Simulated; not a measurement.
# Ca4Si4Mg4, r2SCAN: a self-consistent calculation at fixed positions

Program: an electronic-structure code (development build), plane waves with its own PAW datasets. The cell matches entry 4000953 of the Crystallography Open Database, at 1.040 times its volume per atom.

## Input

Lengths are in Å, energies in eV and positions fractional. Keys for the starting density, mixing and convergence are left out.

```yaml
crystal:
  lattice:
    - [7.540176, 0.0, 0.0]
    - [0.0, 4.468778, 0.0]
    - [0.0, 0.0, 8.402519]
  atoms:
    - { symbol: Ca, position: [0.01955, 0.25, 0.68067] }
    - { symbol: Ca, position: [0.48045, 0.75, 0.18067] }
    - { symbol: Ca, position: [0.51955, 0.25, 0.81933] }
    - { symbol: Ca, position: [0.98045, 0.75, 0.31933] }
    - { symbol: Si, position: [0.27059, 0.25, 0.3856] }
    - { symbol: Si, position: [0.22941, 0.75, 0.8856] }
    - { symbol: Si, position: [0.77059, 0.25, 0.1144] }
    - { symbol: Si, position: [0.72941, 0.75, 0.6144] }
    - { symbol: Mg, position: [0.14414, 0.25, 0.06382] }
    - { symbol: Mg, position: [0.35586, 0.75, 0.56382] }
    - { symbol: Mg, position: [0.64414, 0.25, 0.43618] }
    - { symbol: Mg, position: [0.85586, 0.75, 0.93618] }
kpoints:
  mp_grid: { grid: [3, 4, 2], shift: [0.5, 0.5, 0.0] }
magnetization:
  spin_polarized: false
scf:
  occupations: { method: fermi_dirac }
  lower_state_search: "off"
hamiltonian:
  pseudopotentials: { kind: paw }
  xc: r2scan
basis:
  ecutwfc: 500
```

## Result

- Free energy: -17554.6445 eV per cell, -1462.8870 eV per atom (its zero depends on the PAW datasets)
- Energy extrapolated to zero smearing: -17554.6374 eV per cell
- Valence electrons: 96
- k-points at the start of the run: 8
- Spin: not polarised

Electrons near each atom are the smooth valence density's integral over a sphere (radii in Å: Ca 1.40, Si 1.40, Mg 1.40). The spheres may overlap, only waves up to 11 Å⁻¹ are summed, and the values aren't ionic charges.

| Atom | Electrons |
|---|---|
| Ca 1 | 8.40 |
| Ca 2 | 8.40 |
| Ca 3 | 8.40 |
| Ca 4 | 8.40 |
| Si 5 | 3.22 |
| Si 6 | 3.22 |
| Si 7 | 3.22 |
| Si 8 | 3.22 |
| Mg 9 | 8.94 |
| Mg 10 | 8.94 |
| Mg 11 | 8.94 |
| Mg 12 | 8.94 |

Long-wave Fourier components of the smooth valence density, as its integral over the cell times exp(-iG·r), in electrons:

| h k l | d, Å | Re | Im |
|---|---|---|---|
| 1 0 1 | 5.612 | 7.53 | 0.00 |
| 1 0 -1 | 5.612 | 7.53 | 0.00 |
| 0 0 2 | 4.201 | 5.59 | 0.00 |
| 0 1 1 | 3.946 | 6.79 | 0.00 |
| 0 1 -1 | 3.946 | -6.79 | 0.00 |
| 2 0 0 | 3.770 | 10.8 | 0.00 |
| 1 0 2 | 3.670 | -12.5 | 0.00 |
| 1 0 -2 | 3.670 | 12.5 | 0.00 |
| 1 1 1 | 3.496 | -15.6 | 0.00 |
| 1 1 -1 | 3.496 | -15.6 | 0.00 |
| 1 -1 1 | 3.496 | 15.6 | 0.00 |
| 1 -1 -1 | 3.496 | 15.6 | 0.00 |
| 2 0 1 | 3.440 | -4.71 | 0.00 |
| 2 0 -1 | 3.440 | 4.71 | 0.00 |

This state isn't known to be the ground state.
